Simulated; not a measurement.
# Au3Lu, r2SCAN: a self-consistent calculation at fixed positions

Program: an electronic-structure code (development build), plane waves with its own PAW datasets. The cell is a known structure type with other elements put in, then strained and with its atoms displaced. It was generated, and needn't be a real material.

## Input

Lengths are in Å, energies in eV and positions fractional. Keys for the starting density, mixing and convergence are left out.

```yaml
crystal:
  lattice:
    - [0.006613, 3.285021, 3.268452]
    - [3.270523, -0.001401, 3.276466]
    - [3.252771, 3.275282, 0.016352]
  atoms:
    - { symbol: Au, position: [0.154605, 0.259133, 0.252667] }
    - { symbol: Au, position: [0.794198, 0.667647, 0.765308] }
    - { symbol: Au, position: [0.035602, 0.038517, 0.937993] }
    - { symbol: Lu, position: [0.456493, 0.501567, 0.514905] }
kpoints:
  mp_grid: { grid: [5, 5, 5], shift: [0.5, 0.5, 0.0] }
magnetization:
  spin_polarized: false
scf:
  occupations: { method: gaussian, width: 0.0216 }
  lower_state_search: "off"
hamiltonian:
  pseudopotentials: { kind: paw }
  xc: r2scan
basis:
  ecutwfc: 500
```

## Result

- Free energy: -54234.7072 eV per cell, -13558.6768 eV per atom (its zero depends on the PAW datasets)
- Energy extrapolated to zero smearing: -54234.7069 eV per cell
- Valence electrons: 82
- k-points at the start of the run: 63
- Spin: not polarised

Electrons near each atom are the smooth valence density's integral over a sphere (radii in Å: Au 1.40, Lu 1.40). The spheres may overlap, only waves up to 11 Å⁻¹ are summed, and the values aren't ionic charges.

| Atom | Electrons |
|---|---|
| Au 1 | 18.23 |
| Au 2 | 18.28 |
| Au 3 | 18.24 |
| Lu 4 | 23.16 |

Long-wave Fourier components of the smooth valence density, as its integral over the cell times exp(-iG·r), in electrons:

| h k l | d, Å | Re | Im |
|---|---|---|---|
| 0 1 0 | 3.784 | -13.5 | -4.93 |
| 1 1 1 | 3.782 | -10.2 | -6.06 |
| 1 0 0 | 3.771 | 6.60 | -6.42 |
| 0 0 1 | 3.756 | -5.28 | 7.02 |
| 1 0 1 | 3.281 | 7.92 | 2.97 |
| 1 1 0 | 3.264 | 5.62 | -10.4 |
| 0 1 1 | 3.258 | 6.32 | -4.23 |
| 2 1 1 | 2.317 | 33.8 | 10.3 |
| 1 -1 0 | 2.316 | 35.7 | 3.25 |
| 1 2 1 | 2.315 | 37.4 | 8.90 |
| 0 1 -1 | 2.311 | 37.3 | 0.71 |
| 1 1 2 | 2.308 | 39.1 | 8.48 |
| 1 0 -1 | 2.297 | 36.0 | 3.55 |
| 2 0 1 | 1.978 | -14.8 | -8.71 |

This state isn't known to be the ground state.
